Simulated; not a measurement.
# F6Cs2TlBi, PBE: a self-consistent calculation at fixed positions

Program: an electronic-structure code (development build), plane waves with its own PAW datasets. The cell is a crystal's, with a point defect. It was generated, and needn't be a real material.

## Input

Lengths are in Å, energies in eV and positions fractional. Keys for the starting density, mixing and convergence are left out.

```yaml
crystal:
  lattice:
    - [-0.125691, 4.879005, 4.912835]
    - [4.75999, -0.010864, 4.798008]
    - [4.802163, 4.806351, -0.053037]
  atoms:
    - { symbol: F, position: [0.510667, 0.501203, 0.494655] }
    - { symbol: Cs, position: [0.256153, 0.242212, 0.252887] }
    - { symbol: Cs, position: [0.73503, 0.76136, 0.768361] }
    - { symbol: F, position: [0.765559, 0.225306, 0.23786] }
    - { symbol: F, position: [0.228249, 0.772663, 0.224802] }
    - { symbol: F, position: [0.238674, 0.75719, 0.765844] }
    - { symbol: F, position: [0.76505, 0.2458, 0.769657] }
    - { symbol: F, position: [0.236201, 0.22543, 0.773421] }
    - { symbol: Tl, position: [0.775248, 0.758137, 0.238836] }
    - { symbol: Bi, position: [0.998982, 0.011481, 0.985712] }
kpoints:
  mp_grid: { grid: [3, 3, 3], shift: [0.5, 0.5, 0.0] }
magnetization:
  spin_polarized: false
scf:
  occupations: { method: fermi_dirac }
  lower_state_search: "off"
hamiltonian:
  pseudopotentials: { kind: paw }
  xc: pbe
basis:
  ecutwfc: 420
```

## Result

- Free energy: -40032.0876 eV per cell, -4003.2088 eV per atom (its zero depends on the PAW datasets)
- Energy extrapolated to zero smearing: -40032.0847 eV per cell
- Valence electrons: 88
- k-points at the start of the run: 14
- Spin: not polarised

Electrons near each atom are the smooth valence density's integral over a sphere (radii in Å: F 0.96, Cs 1.40, Tl 1.40, Bi 1.40). The spheres may overlap, only waves up to 11 Å⁻¹ are summed, and the values aren't ionic charges.

| Atom | Electrons |
|---|---|
| F 1 | 6.55 |
| Cs 2 | 6.67 |
| Cs 3 | 6.67 |
| F 4 | 6.64 |
| F 5 | 6.64 |
| F 6 | 6.63 |
| F 7 | 6.66 |
| F 8 | 6.64 |
| Tl 9 | 11.44 |
| Bi 10 | 12.99 |

Long-wave Fourier components of the smooth valence density, as its integral over the cell times exp(-iG·r), in electrons:

| h k l | d, Å | Re | Im |
|---|---|---|---|
| 1 0 0 | 5.730 | 9.25 | 4.13 |
| 0 0 1 | 5.617 | 10.4 | -2.95 |
| 0 1 0 | 5.553 | 9.77 | 2.98 |
| 1 1 1 | 5.535 | 10.2 | 4.17 |
| 1 1 0 | 4.880 | 16.8 | -0.72 |
| 1 0 1 | 4.847 | 23.2 | -0.78 |
| 0 1 1 | 4.841 | 23.1 | 0.40 |
| 1 0 -1 | 3.497 | 9.33 | -0.01 |
| 2 1 1 | 3.460 | 9.67 | 1.01 |
| 1 -1 0 | 3.455 | 13.1 | -0.73 |
| 0 1 -1 | 3.418 | 9.15 | -0.26 |
| 1 1 2 | 3.397 | 13.0 | -0.94 |
| 1 2 1 | 3.379 | 8.96 | -2.89 |
| 2 1 0 | 2.982 | 0.80 | -0.63 |

This state isn't known to be the ground state.
